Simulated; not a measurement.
# B8Os12Lu4, a composed functional: a self-consistent calculation at fixed positions

Program: an electronic-structure code (development build), plane waves with its own PAW datasets. The cell is strained, with displaced atoms. It was generated, and needn't be a real material.

## Input

Lengths are in Å, energies in eV and positions fractional. Keys for the starting density, mixing and convergence are left out.

```yaml
crystal:
  lattice:
    - [2.788971, 4.829317, -3.134198]
    - [-2.78945, 4.828487, 3.132492]
    - [5.573733, -0.001384, 6.262516]
  atoms:
    - { symbol: B, position: [0.091515, 0.571448, 0.252198] }
    - { symbol: B, position: [0.584516, 0.079081, 0.737973] }
    - { symbol: B, position: [0.337287, 0.335945, 0.008024] }
    - { symbol: B, position: [0.859075, 0.855985, 0.511313] }
    - { symbol: B, position: [0.167376, 0.149009, 0.517279] }
    - { symbol: B, position: [0.6604, 0.676651, 0.0169] }
    - { symbol: B, position: [0.423041, 0.88866, 0.239212] }
    - { symbol: B, position: [0.91097, 0.419543, 0.758537] }
    - { symbol: Os, position: [0.127886, 0.869184, 0.380856] }
    - { symbol: Os, position: [0.644338, 0.379752, 0.898086] }
    - { symbol: Os, position: [0.375375, 0.607462, 0.139862] }
    - { symbol: Os, position: [0.868739, 0.120636, 0.610363] }
    - { symbol: Os, position: [0.263615, 0.223416, 0.263207] }
    - { symbol: Os, position: [0.995771, 0.489785, 0.514564] }
    - { symbol: Os, position: [0.758034, 0.754475, 0.753671] }
    - { symbol: Os, position: [0.475771, 0.031785, 0.002411] }
    - { symbol: Os, position: [0.972719, 0.492709, 0.986038] }
    - { symbol: Os, position: [0.495679, 0.988952, 0.490154] }
    - { symbol: Os, position: [0.261435, 0.23179, 0.758407] }
    - { symbol: Os, position: [0.777398, 0.772029, 0.25257] }
    - { symbol: Lu, position: [0.011211, 0.027559, 0.008968] }
    - { symbol: Lu, position: [0.493361, 0.49334, 0.485553] }
    - { symbol: Lu, position: [0.229356, 0.739383, 0.752417] }
    - { symbol: Lu, position: [0.714193, 0.256938, 0.234799] }
kpoints:
  mp_grid: { grid: [3, 3, 2], shift: [0.0, 0.0, 0.0] }
magnetization:
  spin_polarized: false
scf:
  occupations: { method: tetrahedron }
  lower_state_search: "off"
hamiltonian:
  pseudopotentials: { kind: paw }
  xc: { exchange: rpw86, correlation: pbe }
basis:
  ecutwfc: 420
```

## Result

- Free energy: -198003.2409 eV per cell, -8250.1350 eV per atom (its zero depends on the PAW datasets)
- Valence electrons: 316
- k-points at the start of the run: 10
- Spin: not polarised

Electrons near each atom are the smooth valence density's integral over a sphere (radii in Å: B 1.15, Os 1.40, Lu 1.40). The spheres may overlap, only waves up to 11 Å⁻¹ are summed, and the values aren't ionic charges.

| Atom | Electrons |
|---|---|
| B 1 | 3.04 |
| B 2 | 3.09 |
| B 3 | 3.31 |
| B 4 | 3.43 |
| B 5 | 3.24 |
| B 6 | 3.08 |
| B 7 | 3.25 |
| B 8 | 3.33 |
| Os 9 | 15.16 |
| Os 10 | 15.19 |
| Os 11 | 15.16 |
| Os 12 | 15.23 |
| Os 13 | 15.07 |
| Os 14 | 14.94 |
| Os 15 | 15.03 |
| Os 16 | 15.16 |
| Os 17 | 15.25 |
| Os 18 | 15.06 |
| Os 19 | 15.07 |
| Os 20 | 15.00 |
| Lu 21 | 22.95 |
| Lu 22 | 22.90 |
| Lu 23 | 22.87 |
| Lu 24 | 23.04 |

Long-wave Fourier components of the smooth valence density, as its integral over the cell times exp(-iG·r), in electrons:

| h k l | d, Å | Re | Im |
|---|---|---|---|
| 0 0 1 | 8.327 | 1.52 | -4.93 |
| 1 0 0 | 6.310 | -0.60 | -1.59 |
| 0 1 0 | 6.309 | 2.03 | -7.93 |
| 1 0 -1 | 5.257 | 0.26 | -8.86 |
| 0 1 1 | 5.255 | -5.21 | -11.5 |
| 0 1 -1 | 4.829 | 23.7 | -6.77 |
| 1 1 0 | 4.829 | 25.4 | 3.97 |
| 1 0 1 | 4.829 | 23.3 | 16.0 |
| 1 1 -1 | 4.178 | -3.07 | -0.23 |
| 1 1 1 | 4.177 | 4.17 | -15.2 |
| 1 -1 0 | 4.167 | 0.44 | -14.4 |
| 0 0 2 | 4.164 | 3.79 | 1.45 |
| 1 -1 -1 | 3.912 | 2.24 | -0.61 |
| 1 0 -2 | 3.625 | -3.23 | 6.98 |

This state isn't known to be the ground state.
